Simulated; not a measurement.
# LaGe3Mg, a composed functional: a self-consistent calculation at fixed positions

Program: an electronic-structure code (development build), plane waves with its own PAW datasets. The cell is a known structure type with other elements put in, then strained and with its atoms displaced. It was generated, and needn't be a real material.

## Input

Lengths are in Å, energies in eV and positions fractional. Keys for the starting density, mixing and convergence are left out.

```yaml
crystal:
  lattice:
    - [-0.117791, 4.309248, -0.135286]
    - [4.430444, -0.117791, -0.103489]
    - [2.295676, 2.277893, -6.01762]
  atoms:
    - { symbol: La, position: [0.059365, 0.982618, 0.991757] }
    - { symbol: Ge, position: [0.620189, 0.628434, 0.756245] }
    - { symbol: Ge, position: [0.338206, 0.407721, 0.198522] }
    - { symbol: Ge, position: [0.745276, 0.267051, 0.502175] }
    - { symbol: Mg, position: [0.275101, 0.763306, 0.478636] }
kpoints:
  mp_grid: { grid: [5, 5, 3], shift: [0.5, 0.0, 0.0] }
magnetization:
  spin_polarized: false
scf:
  occupations: { method: cold, width: 0.0144 }
  lower_state_search: "off"
hamiltonian:
  pseudopotentials: { kind: paw }
  xc: { exchange: { rpbe: 0.78, rpw86: 0.22 }, correlation: pbe }
basis:
  ecutwfc: 420
```

## Result

- Free energy: -21118.7905 eV per cell, -4223.7581 eV per atom (its zero depends on the PAW datasets)
- Energy extrapolated to zero smearing: -21118.7904 eV per cell
- Valence electrons: 63
- k-points at the start of the run: 38
- Spin: not polarised

Electrons near each atom are the smooth valence density's integral over a sphere (radii in Å: La 1.40, Ge 1.40, Mg 1.40). The spheres may overlap, only waves up to 11 Å⁻¹ are summed, and the values aren't ionic charges.

| Atom | Electrons |
|---|---|
| La 1 | 8.22 |
| Ge 2 | 13.04 |
| Ge 3 | 13.07 |
| Ge 4 | 12.92 |
| Mg 5 | 9.00 |

Long-wave Fourier components of the smooth valence density, as its integral over the cell times exp(-iG·r), in electrons:

| h k l | d, Å | Re | Im |
|---|---|---|---|
| 0 0 1 | 5.884 | -8.66 | 0.04 |
| 0 1 1 | 4.208 | -9.53 | 3.68 |
| 1 0 1 | 4.123 | -12.9 | -10.5 |
| 0 1 0 | 4.073 | -11.7 | -0.51 |
| 1 0 0 | 3.956 | -10.1 | -0.81 |
| 1 -1 0 | 3.172 | 5.74 | 1.85 |
| 0 1 2 | 3.009 | 10.8 | -0.18 |
| 1 1 1 | 2.999 | 5.90 | 3.79 |
| 1 0 2 | 2.995 | 10.2 | 4.08 |
| 0 0 2 | 2.942 | 2.89 | -3.08 |
| 0 1 -1 | 2.865 | 12.0 | 0.52 |
| 1 0 -1 | 2.809 | 17.7 | -4.39 |
| 1 -1 1 | 2.806 | 25.5 | 2.70 |
| 1 -1 -1 | 2.779 | 18.6 | -1.76 |

This state isn't known to be the ground state.
